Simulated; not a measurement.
# Ce2Zn6F3I, r2SCAN: a self-consistent calculation at fixed positions

Program: an electronic-structure code (development build), plane waves with its own PAW datasets. The cell is a crystal's, with a point defect. It was generated, and needn't be a real material.

## Input

Lengths are in Å, energies in eV and positions fractional. Keys for the starting density, mixing and convergence are left out.

```yaml
crystal:
  lattice:
    - [3.902085, 6.767706, -0.003104]
    - [-3.918771, 6.77734, -0.000885]
    - [-0.00119, -0.001235, 4.184747]
  atoms:
    - { symbol: Ce, position: [0.290869, 0.381039, 0.049517] }
    - { symbol: Ce, position: [0.679272, 0.639079, 0.037663] }
    - { symbol: Zn, position: [0.703772, 0.254574, 0.537939] }
    - { symbol: Zn, position: [0.300162, 0.038695, 0.498622] }
    - { symbol: Zn, position: [0.015914, 0.685947, 0.515649] }
    - { symbol: F, position: [0.355667, 0.647788, 0.522686] }
    - { symbol: F, position: [0.69283, 0.949475, 0.514144] }
    - { symbol: F, position: [0.969264, 0.385961, 0.522734] }
    - { symbol: Zn, position: [0.218329, 0.810718, 0.96034] }
    - { symbol: Zn, position: [0.835697, 0.001309, 0.977529] }
    - { symbol: Zn, position: [0.053846, 0.170824, 0.960579] }
    - { symbol: I, position: [0.953898, 0.024866, 0.406794] }
kpoints:
  mp_grid: { grid: [3, 3, 4], shift: [0.5, 0.5, 0.0] }
magnetization:
  spin_polarized: false
scf:
  occupations: { method: fermi_dirac, width: 0.0775 }
  lower_state_search: standard
hamiltonian:
  pseudopotentials: { kind: paw }
  xc: r2scan
basis:
  ecutwfc: 500
```

## Result

- Free energy: -43079.3564 eV per cell, -3589.9464 eV per atom (its zero depends on the PAW datasets)
- Energy extrapolated to zero smearing: -43079.1566 eV per cell
- Valence electrons: 134
- k-points at the start of the run: 19
- Spin: not polarised

Electrons near each atom are the smooth valence density's integral over a sphere (radii in Å: Ce 1.40, Zn 1.40, F 0.96, I 1.40). The spheres may overlap, only waves up to 11 Å⁻¹ are summed, and the values aren't ionic charges.

| Atom | Electrons |
|---|---|
| Ce 1 | 9.22 |
| Ce 2 | 9.16 |
| Zn 3 | 12.10 |
| Zn 4 | 11.15 |
| Zn 5 | 11.34 |
| F 6 | 6.67 |
| F 7 | 6.71 |
| F 8 | 6.68 |
| Zn 9 | 11.41 |
| Zn 10 | 12.01 |
| Zn 11 | 11.54 |
| I 12 | 16.19 |

Long-wave Fourier components of the smooth valence density, as its integral over the cell times exp(-iG·r), in electrons:

| h k l | d, Å | Re | Im |
|---|---|---|---|
| 0 1 0 | 6.780 | 25.4 | -1.63 |
| 1 1 0 | 6.772 | 24.7 | 2.17 |
| 1 0 0 | 6.766 | 30.6 | -0.23 |
| 0 0 1 | 4.185 | -15.8 | 0.90 |
| 1 2 0 | 3.914 | 5.94 | 1.75 |
| 1 -1 0 | 3.910 | 4.86 | 10.4 |
| 2 1 0 | 3.906 | -5.24 | 5.71 |
| 0 1 1 | 3.561 | -3.35 | 0.55 |
| 1 1 -1 | 3.561 | -0.57 | -7.61 |
| 0 1 -1 | 3.561 | -2.98 | 4.55 |
| 1 0 -1 | 3.560 | -2.90 | -6.34 |
| 1 1 1 | 3.559 | 2.35 | -7.10 |
| 1 0 1 | 3.558 | -0.71 | -9.17 |
| 0 2 0 | 3.390 | 4.15 | -11.4 |

This state isn't known to be the ground state.
